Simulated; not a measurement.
# CoCl2, PBE: a self-consistent calculation at fixed positions

Program: an electronic-structure code (development build), plane waves with its own PAW datasets. The cell matches entry 9009126 of the Crystallography Open Database, at 1.043 times its volume per atom.

## Input

Lengths are in Å, energies in eV and positions fractional. Keys for the starting density, mixing and convergence are left out.

```yaml
crystal:
  lattice:
    - [1.796852, 3.112234, 0.0]
    - [-1.796852, 3.112234, 0.0]
    - [-1.796852, 1.037408, 5.891483]
  atoms:
    - { symbol: Co, position: [0.0, 0.0, 0.0] }
    - { symbol: Cl, position: [0.25, 0.5, 0.75] }
    - { symbol: Cl, position: [0.75, 0.5, 0.25] }
kpoints:
  mp_grid: { grid: [6, 6, 3], shift: [0.0, 0.0, 0.0] }
magnetization:
  spin_polarized: false
scf:
  occupations: { method: fermi_dirac }
  lower_state_search: "off"
hamiltonian:
  pseudopotentials: { kind: paw }
  xc: pbe
basis:
  ecutwfc: 420
```

## Result

- Free energy: -7285.7139 eV per cell, -2428.5713 eV per atom (its zero depends on the PAW datasets)
- Energy extrapolated to zero smearing: -7285.6113 eV per cell
- Valence electrons: 31
- k-points at the start of the run: 34
- Spin: not polarised

Electrons near each atom are the smooth valence density's integral over a sphere (radii in Å: Co 1.39, Cl 1.28). The spheres may overlap, only waves up to 11 Å⁻¹ are summed, and the values aren't ionic charges.

| Atom | Electrons |
|---|---|
| Co 1 | 16.05 |
| Cl 2 | 6.13 |
| Cl 3 | 6.13 |

Long-wave Fourier components of the smooth valence density, as its integral over the cell times exp(-iG·r), in electrons:

| h k l | d, Å | Re | Im |
|---|---|---|---|
| 0 0 1 | 5.891 | 15.4 | 0.00 |
| 0 1 1 | 3.065 | 12.6 | 0.00 |
| 1 0 0 | 3.065 | 12.6 | 0.00 |
| 1 1 0 | 3.065 | 12.6 | 0.00 |
| 0 0 2 | 2.946 | 5.67 | 0.00 |
| 0 1 0 | 2.936 | 5.66 | 0.00 |
| 1 0 -1 | 2.936 | 5.66 | 0.00 |
| 1 1 1 | 2.936 | 5.66 | 0.00 |
| 1 1 -1 | 2.544 | 16.6 | 0.00 |
| 0 1 2 | 2.544 | 16.6 | 0.00 |
| 1 0 1 | 2.544 | 16.6 | 0.00 |
| 0 1 -1 | 2.336 | 10.8 | 0.00 |
| 1 0 -2 | 2.336 | 10.8 | 0.00 |
| 1 1 2 | 2.336 | 10.8 | 0.00 |

This state isn't known to be the ground state.
